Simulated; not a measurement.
# Ru2As4, a composed functional: a self-consistent calculation at fixed positions

Program: an electronic-structure code (development build), plane waves with its own PAW datasets. The cell is a slab in vacuum. It was generated, and needn't be a real material.

## Input

Lengths are in Å, energies in eV and positions fractional. Keys for the starting density, mixing and convergence are left out.

```yaml
crystal:
  lattice:
    - [3.008423, 0.0, 0.0]
    - [-0.000544, 5.500608, 0.0]
    - [0.0, 0.0, 22.05775425]
  atoms:
    - { symbol: Ru, position: [0.032255, 0.948953, 0.57535899] }
    - { symbol: Ru, position: [0.511451, 0.483297, 0.44657982] }
    - { symbol: As, position: [0.03591, 0.201213, 0.38535201] }
    - { symbol: As, position: [0.980265, 0.840861, 0.47875009] }
    - { symbol: As, position: [0.54515, 0.67636, 0.61464799] }
    - { symbol: As, position: [0.51491, 0.362656, 0.5534546] }
kpoints:
  mp_grid: { grid: [6, 3, 1], shift: [0.0, 0.0, 0.0] }
magnetization:
  spin_polarized: false
scf:
  occupations: { method: fermi_dirac }
  lower_state_search: "off"
hamiltonian:
  pseudopotentials: { kind: paw }
  xc: { exchange: r2scan, correlation: pbe }
efield:
  axis: 3
  dipole_correction: true
basis:
  ecutwfc: 500
```

## Result

- Free energy: -31234.2200 eV per cell, -5205.7033 eV per atom (its zero depends on the PAW datasets)
- Energy extrapolated to zero smearing: -31234.1858 eV per cell
- Valence electrons: 92
- k-points at the start of the run: 10
- Spin: not polarised

Electrons near each atom are the smooth valence density's integral over a sphere (radii in Å: Ru 1.40, As 1.40). The spheres may overlap, only waves up to 11 Å⁻¹ are summed, and the values aren't ionic charges.

| Atom | Electrons |
|---|---|
| Ru 1 | 15.54 |
| Ru 2 | 15.14 |
| As 3 | 13.90 |
| As 4 | 14.28 |
| As 5 | 14.67 |
| As 6 | 14.27 |

Long-wave Fourier components of the smooth valence density, as its integral over the cell times exp(-iG·r), in electrons:

| h k l | d, Å | Re | Im |
|---|---|---|---|
| 0 0 1 | 22.058 | -80.1 | 4.92 |
| 0 0 2 | 11.029 | 50.0 | -8.08 |
| 0 0 3 | 7.353 | -14.8 | 8.38 |
| 0 0 4 | 5.514 | -12.2 | -5.72 |
| 0 1 0 | 5.501 | -3.95 | 3.23 |
| 0 1 1 | 5.337 | -9.88 | -3.40 |
| 0 1 -1 | 5.337 | 17.3 | -3.46 |
| 0 1 2 | 4.922 | 15.7 | 2.20 |
| 0 1 -2 | 4.922 | -21.7 | 5.72 |
| 0 0 5 | 4.412 | 23.7 | 0.90 |
| 0 1 3 | 4.404 | -9.95 | 0.68 |
| 0 1 -3 | 4.404 | 14.0 | -10.1 |
| 0 1 4 | 3.894 | -4.10 | -3.75 |
| 0 1 -4 | 3.894 | 2.33 | 14.8 |

This state isn't known to be the ground state.
